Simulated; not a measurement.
# K2Zn8P6, LDA: a self-consistent calculation at fixed positions

Program: an electronic-structure code (development build), plane waves with its own PAW datasets. The cell is a slab in vacuum. It was generated, and needn't be a real material.

## Input

Lengths are in Å, energies in eV and positions fractional. Keys for the starting density, mixing and convergence are left out.

```yaml
crystal:
  lattice:
    - [4.069333, 0.0, 0.0]
    - [-2.01024, -3.580653, 0.0]
    - [0.0, 0.0, 38.15675043]
  atoms:
    - { symbol: K, position: [0.575282, 0.30417, 0.33672792] }
    - { symbol: K, position: [0.790361, 0.94184, 0.63758829] }
    - { symbol: Zn, position: [0.884625, 0.981829, 0.45973844] }
    - { symbol: Zn, position: [0.196372, 0.659746, 0.76047051] }
    - { symbol: Zn, position: [0.261653, 0.552757, 0.20715977] }
    - { symbol: Zn, position: [0.583215, 0.34102, 0.51784867] }
    - { symbol: Zn, position: [0.983027, 0.032374, 0.2567543] }
    - { symbol: Zn, position: [0.213836, 0.654958, 0.57528204] }
    - { symbol: Zn, position: [0.259827, 0.678678, 0.41154321] }
    - { symbol: Zn, position: [0.530364, 0.281042, 0.72201083] }
    - { symbol: P, position: [0.952071, 0.953574, 0.40279972] }
    - { symbol: P, position: [0.154144, 0.715824, 0.70458799] }
    - { symbol: P, position: [0.350291, 0.662066, 0.27293962] }
    - { symbol: P, position: [0.512462, 0.308081, 0.57967145] }
    - { symbol: P, position: [0.262635, 0.682108, 0.49531492] }
    - { symbol: P, position: [0.431958, 0.271412, 0.79284023] }
kpoints:
  mp_grid: { grid: [5, 5, 1], shift: [0.5, 0.0, 0.0] }
magnetization:
  spin_polarized: false
scf:
  occupations: { method: fermi_dirac }
hamiltonian:
  pseudopotentials: { kind: paw }
  xc: lda
basis:
  ecutwfc: 420
```

## Result

- Free energy: -33316.9274 eV per cell, -2082.3080 eV per atom (its zero depends on the PAW datasets)
- Energy extrapolated to zero smearing: -33316.8310 eV per cell
- Valence electrons: 144
- k-points at the start of the run: 13
- Spin: not polarised

Electrons near each atom are the smooth valence density's integral over a sphere (radii in Å: K 1.40, Zn 1.40, P 1.39). The spheres may overlap, only waves up to 11 Å⁻¹ are summed, and the values aren't ionic charges.

| Atom | Electrons |
|---|---|
| K 1 | 7.85 |
| K 2 | 7.85 |
| Zn 3 | 11.27 |
| Zn 4 | 11.44 |
| Zn 5 | 10.91 |
| Zn 6 | 11.31 |
| Zn 7 | 11.31 |
| Zn 8 | 11.41 |
| Zn 9 | 11.45 |
| Zn 10 | 11.46 |
| P 11 | 4.81 |
| P 12 | 4.71 |
| P 13 | 4.45 |
| P 14 | 4.62 |
| P 15 | 4.43 |
| P 16 | 4.03 |

Long-wave Fourier components of the smooth valence density, as its integral over the cell times exp(-iG·r), in electrons:

| h k l | d, Å | Re | Im |
|---|---|---|---|
| 0 0 1 | 38.157 | -67.5 | 0.91 |
| 0 0 2 | 19.078 | -20.0 | -2.34 |
| 0 0 3 | 12.719 | -9.35 | -4.54 |
| 0 0 4 | 9.539 | 36.7 | 8.33 |
| 0 0 5 | 7.631 | 9.46 | 3.21 |
| 0 0 6 | 6.359 | -32.0 | -7.72 |
| 0 0 7 | 5.451 | 4.33 | -4.82 |
| 0 0 8 | 4.770 | 7.71 | 6.52 |
| 0 0 9 | 4.240 | -0.39 | 5.58 |
| 0 0 10 | 3.816 | 0.18 | -6.18 |
| 0 1 0 | 3.581 | -9.58 | 8.45 |
| 0 1 1 | 3.565 | 0.46 | -11.0 |
| 0 1 -1 | 3.565 | -2.51 | 0.78 |
| 1 0 0 | 3.548 | -3.34 | -20.7 |

This state isn't known to be the ground state.
